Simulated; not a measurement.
# Ni2Tm4Sb4, PBE: a self-consistent calculation at fixed positions

Program: an electronic-structure code (development build), plane waves with its own PAW datasets. The cell is a known structure type with other elements put in, then strained and with its atoms displaced. It was generated, and needn't be a real material.

## Input

Lengths are in Å, energies in eV and positions fractional. Keys for the starting density, mixing and convergence are left out.

```yaml
crystal:
  lattice:
    - [4.365988, 0.007111, -0.004485]
    - [-2.176836, 3.774396, -0.010985]
    - [-0.015092, -0.051394, 14.658596]
  atoms:
    - { symbol: Ni, position: [0.975388, 0.981429, 0.24774] }
    - { symbol: Ni, position: [0.002541, 0.986246, 0.749809] }
    - { symbol: Tm, position: [0.345437, 0.673004, 0.61623] }
    - { symbol: Tm, position: [0.673499, 0.325064, 0.11689] }
    - { symbol: Tm, position: [0.324829, 0.663703, 0.886406] }
    - { symbol: Tm, position: [0.649879, 0.352438, 0.38106] }
    - { symbol: Sb, position: [0.014338, 0.01719, 0.00167] }
    - { symbol: Sb, position: [0.997309, 0.990794, 0.502824] }
    - { symbol: Sb, position: [0.319999, 0.661474, 0.24933] }
    - { symbol: Sb, position: [0.647332, 0.330101, 0.746729] }
kpoints:
  mp_grid: { grid: [5, 5, 2], shift: [0.5, 0.0, 0.0] }
magnetization:
  spin_polarized: false
scf:
  occupations: { method: fermi_dirac }
  lower_state_search: "off"
hamiltonian:
  pseudopotentials: { kind: paw }
  xc: pbe
basis:
  ecutwfc: 420
```

## Result

- Free energy: -89270.7773 eV per cell, -8927.0777 eV per atom (its zero depends on the PAW datasets)
- Energy extrapolated to zero smearing: -89269.9501 eV per cell
- Valence electrons: 188
- k-points at the start of the run: 26
- Spin: not polarised

Electrons near each atom are the smooth valence density's integral over a sphere (radii in Å: Ni 1.38, Tm 1.40, Sb 1.40). The spheres may overlap, only waves up to 11 Å⁻¹ are summed, and the values aren't ionic charges.

| Atom | Electrons |
|---|---|
| Ni 1 | 17.69 |
| Ni 2 | 17.69 |
| Tm 3 | 20.92 |
| Tm 4 | 20.91 |
| Tm 5 | 20.87 |
| Tm 6 | 20.88 |
| Sb 7 | 13.32 |
| Sb 8 | 13.30 |
| Sb 9 | 13.40 |
| Sb 10 | 13.40 |

Long-wave Fourier components of the smooth valence density, as its integral over the cell times exp(-iG·r), in electrons:

| h k l | d, Å | Re | Im |
|---|---|---|---|
| 0 0 1 | 14.658 | 0.43 | -0.53 |
| 0 0 2 | 7.329 | -24.9 | -2.01 |
| 0 0 3 | 4.886 | 1.37 | 1.55 |
| 1 0 0 | 3.786 | 3.56 | -0.20 |
| 0 1 0 | 3.778 | 4.29 | 3.15 |
| 1 -1 0 | 3.775 | 7.94 | -2.68 |
| 1 0 -1 | 3.670 | -21.5 | -0.25 |
| 0 0 4 | 3.665 | 2.94 | 0.99 |
| 0 1 -1 | 3.664 | 23.0 | -4.73 |
| 1 0 1 | 3.661 | 27.8 | -2.11 |
| 1 -1 1 | 3.657 | -25.0 | 2.39 |
| 1 -1 -1 | 3.654 | 16.2 | 2.09 |
| 0 1 1 | 3.652 | -20.4 | -1.27 |
| 1 0 -2 | 3.371 | -5.35 | -1.84 |

This state isn't known to be the ground state.
